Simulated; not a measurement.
# SnErRh, a composed functional: a self-consistent calculation at fixed positions

Program: an electronic-structure code (development build), plane waves with its own PAW datasets. The cell is a known structure type with other elements put in, at an estimated volume. It was generated, and needn't be a real material.

## Input

Lengths are in Å, energies in eV and positions fractional. Keys for the starting density, mixing and convergence are left out.

```yaml
crystal:
  lattice:
    - [0.0, 3.17334, 3.17334]
    - [3.17334, 0.0, 3.17334]
    - [3.17334, 3.17334, 0.0]
  atoms:
    - { symbol: Sn, position: [0.0, 0.0, 0.0] }
    - { symbol: Er, position: [0.5, 0.5, 0.5] }
    - { symbol: Rh, position: [0.25, 0.25, 0.25] }
kpoints:
  mp_grid: { grid: [5, 5, 5], shift: [0.0, 0.0, 0.0] }
magnetization:
  spin_polarized: false
scf:
  occupations: { method: fermi_dirac }
  lower_state_search: standard
hamiltonian:
  pseudopotentials: { kind: paw }
  xc: { exchange: r2scan, correlation: pbesol }
basis:
  ecutwfc: 500
```

## Result

- Free energy: -24580.8258 eV per cell, -8193.6086 eV per atom (its zero depends on the PAW datasets)
- Energy extrapolated to zero smearing: -24580.6348 eV per cell
- Valence electrons: 53
- k-points at the start of the run: 63 (the crystal's symmetry wasn't imposed)
- Spin: not polarised

Electrons near each atom are the smooth valence density's integral over a sphere (radii in Å: Sn 1.40, Er 1.40, Rh 1.40). The spheres may overlap, only waves up to 11 Å⁻¹ are summed, and the values aren't ionic charges.

| Atom | Electrons |
|---|---|
| Sn 1 | 12.44 |
| Er 2 | 20.16 |
| Rh 3 | 16.56 |

Long-wave Fourier components of the smooth valence density, as the integral over the cell of the density times exp(-iG·r), in electrons:

| h k l | d, Å | Re | Im |
|---|---|---|---|
| 0 0 1 | 3.664 | -6.76 | -12.5 |
| 0 1 0 | 3.664 | -6.76 | -12.5 |
| 1 0 0 | 3.664 | -6.76 | -12.5 |
| 1 1 1 | 3.664 | -6.76 | 12.5 |
| 0 1 1 | 3.173 | 12.3 | 0.00 |
| 1 0 1 | 3.173 | 12.3 | 0.00 |
| 1 1 0 | 3.173 | 12.3 | 0.00 |
| 0 1 -1 | 2.244 | 25.4 | 0.00 |
| 1 0 -1 | 2.244 | 25.4 | 0.00 |
| 1 1 2 | 2.244 | 25.4 | 0.00 |
| 1 2 1 | 2.244 | 25.4 | 0.00 |
| 1 -1 0 | 2.244 | 25.4 | 0.00 |
| 2 1 1 | 2.244 | 25.4 | 0.00 |
| 1 1 -1 | 1.914 | -4.82 | -6.15 |

This state isn't known to be the ground state. Spin polarisation was switched off, and a magnetic state may lie much lower.
